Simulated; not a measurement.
# Er2Ge2Ti2, PBE: a self-consistent calculation at fixed positions

Program: an electronic-structure code (development build), plane waves with its own PAW datasets. The cell is strained, with displaced atoms. It was generated, and needn't be a real material.

## Input

Lengths are in Å, energies in eV and positions fractional. Keys for the starting density, mixing and convergence are left out.

```yaml
crystal:
  lattice:
    - [4.09119, -0.017066, 0.00164]
    - [-0.017066, 3.961699, -0.006029]
    - [0.003084, -0.011334, 7.576292]
  atoms:
    - { symbol: Er, position: [0.292979, 0.219682, 0.639384] }
    - { symbol: Er, position: [0.773451, 0.693585, 0.355881] }
    - { symbol: Ge, position: [0.246768, 0.228014, 0.260982] }
    - { symbol: Ge, position: [0.785429, 0.713278, 0.735043] }
    - { symbol: Ti, position: [0.775133, 0.261461, 0.992433] }
    - { symbol: Ti, position: [0.158621, 0.783045, 0.964282] }
kpoints:
  mp_grid: { grid: [5, 5, 3], shift: [0.0, 0.0, 0.5] }
magnetization:
  spin_polarized: false
scf:
  occupations: { method: fermi_dirac }
  lower_state_search: "off"
hamiltonian:
  pseudopotentials: { kind: paw }
  xc: pbe
basis:
  ecutwfc: 420
```

## Result

- Free energy: -37763.6271 eV per cell, -6293.9378 eV per atom (its zero depends on the PAW datasets)
- Energy extrapolated to zero smearing: -37763.0362 eV per cell
- Valence electrons: 96
- k-points at the start of the run: 38
- Spin: not polarised

Electrons near each atom are the smooth valence density's integral over a sphere (radii in Å: Er 1.40, Ge 1.40, Ti 1.40). The spheres may overlap, only waves up to 11 Å⁻¹ are summed, and the values aren't ionic charges.

| Atom | Electrons |
|---|---|
| Er 1 | 20.08 |
| Er 2 | 20.06 |
| Ge 3 | 13.08 |
| Ge 4 | 13.32 |
| Ti 5 | 10.93 |
| Ti 6 | 11.06 |

Long-wave Fourier components of the smooth valence density, as its integral over the cell times exp(-iG·r), in electrons:

| h k l | d, Å | Re | Im |
|---|---|---|---|
| 0 0 1 | 7.576 | -6.02 | 2.55 |
| 1 0 0 | 4.091 | 7.07 | 1.48 |
| 0 1 0 | 3.962 | -2.52 | -1.08 |
| 0 0 2 | 3.788 | -12.3 | 3.84 |
| 1 0 1 | 3.601 | 11.5 | -0.66 |
| 1 0 -1 | 3.599 | 2.19 | 3.24 |
| 0 1 -1 | 3.515 | 0.98 | -2.94 |
| 0 1 1 | 3.506 | 4.38 | 3.38 |
| 1 -1 0 | 2.858 | 31.0 | -22.6 |
| 1 1 0 | 2.834 | -33.1 | -2.41 |
| 1 0 2 | 2.781 | -19.1 | 8.06 |
| 1 0 -2 | 2.779 | 23.9 | -6.04 |
| 0 1 -2 | 2.742 | 27.1 | 4.90 |
| 0 1 2 | 2.734 | -22.6 | -7.22 |

This state isn't known to be the ground state.
